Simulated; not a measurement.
# Cs2F2, a composed functional: a self-consistent calculation at fixed positions

Program: an electronic-structure code (development build), plane waves with its own PAW datasets. The cell is disordered. It was generated, and needn't be a real material.

## Input

Lengths are in Å, energies in eV and positions fractional. Keys for the starting density, mixing and convergence are left out.

```yaml
crystal:
  lattice:
    - [4.998482, 0.368436, 0.665569]
    - [-0.070826, 4.542468, 0.268954]
    - [-0.508772, -0.458289, 4.86748]
  atoms:
    - { symbol: Cs, position: [0.341115, 0.588757, 0.499896] }
    - { symbol: Cs, position: [0.814494, 0.915217, 0.00255] }
    - { symbol: F, position: [0.841706, 0.423046, 0.309314] }
    - { symbol: F, position: [0.847054, 0.435493, 0.649592] }
kpoints:
  mp_grid: { grid: [4, 4, 4], shift: [0.5, 0.0, 0.0] }
magnetization:
  spin_polarized: false
scf:
  occupations: { method: gaussian, width: 0.0114 }
  lower_state_search: "off"
hamiltonian:
  pseudopotentials: { kind: paw }
  xc:
    exchange: { pbe: { weight: 1.0, kappa: 1.279, mu: 0.2264 } }
    correlation: pbe
basis:
  ecutwfc: 420
```

## Result

- Free energy: -12990.7788 eV per cell, -3247.6947 eV per atom (its zero depends on the PAW datasets)
- Energy extrapolated to zero smearing: -12990.7786 eV per cell
- Valence electrons: 32
- k-points at the start of the run: 32
- Spin: not polarised

Electrons near each atom are the smooth valence density's integral over a sphere (radii in Å: Cs 1.40, F 0.96). The spheres may overlap, only waves up to 11 Å⁻¹ are summed, and the values aren't ionic charges.

| Atom | Electrons |
|---|---|
| Cs 1 | 6.74 |
| Cs 2 | 6.75 |
| F 3 | 6.77 |
| F 4 | 6.76 |

Long-wave Fourier components of the smooth valence density, as the integral over the cell of the density times exp(-iG·r), in electrons:

| h k l | d, Å | Re | Im |
|---|---|---|---|
| 1 0 0 | 5.044 | 6.69 | 11.7 |
| 0 0 1 | 4.911 | -6.17 | -0.89 |
| 0 1 0 | 4.539 | -11.8 | -0.03 |
| 1 0 1 | 3.561 | 1.39 | 2.25 |
| 1 1 0 | 3.490 | 1.31 | -6.31 |
| 1 0 -1 | 3.478 | -0.22 | 2.60 |
| 0 1 -1 | 3.392 | 12.1 | 1.77 |
| 0 1 1 | 3.278 | 10.4 | 2.58 |
| 1 -1 0 | 3.268 | -7.19 | -0.23 |
| 1 1 -1 | 2.859 | -1.34 | 6.96 |
| 1 1 1 | 2.831 | -2.65 | 6.06 |
| 1 -1 1 | 2.773 | 6.15 | 2.14 |
| 1 -1 -1 | 2.672 | 6.11 | 0.93 |
| 2 0 0 | 2.522 | -5.82 | 12.3 |

This state isn't known to be the ground state.
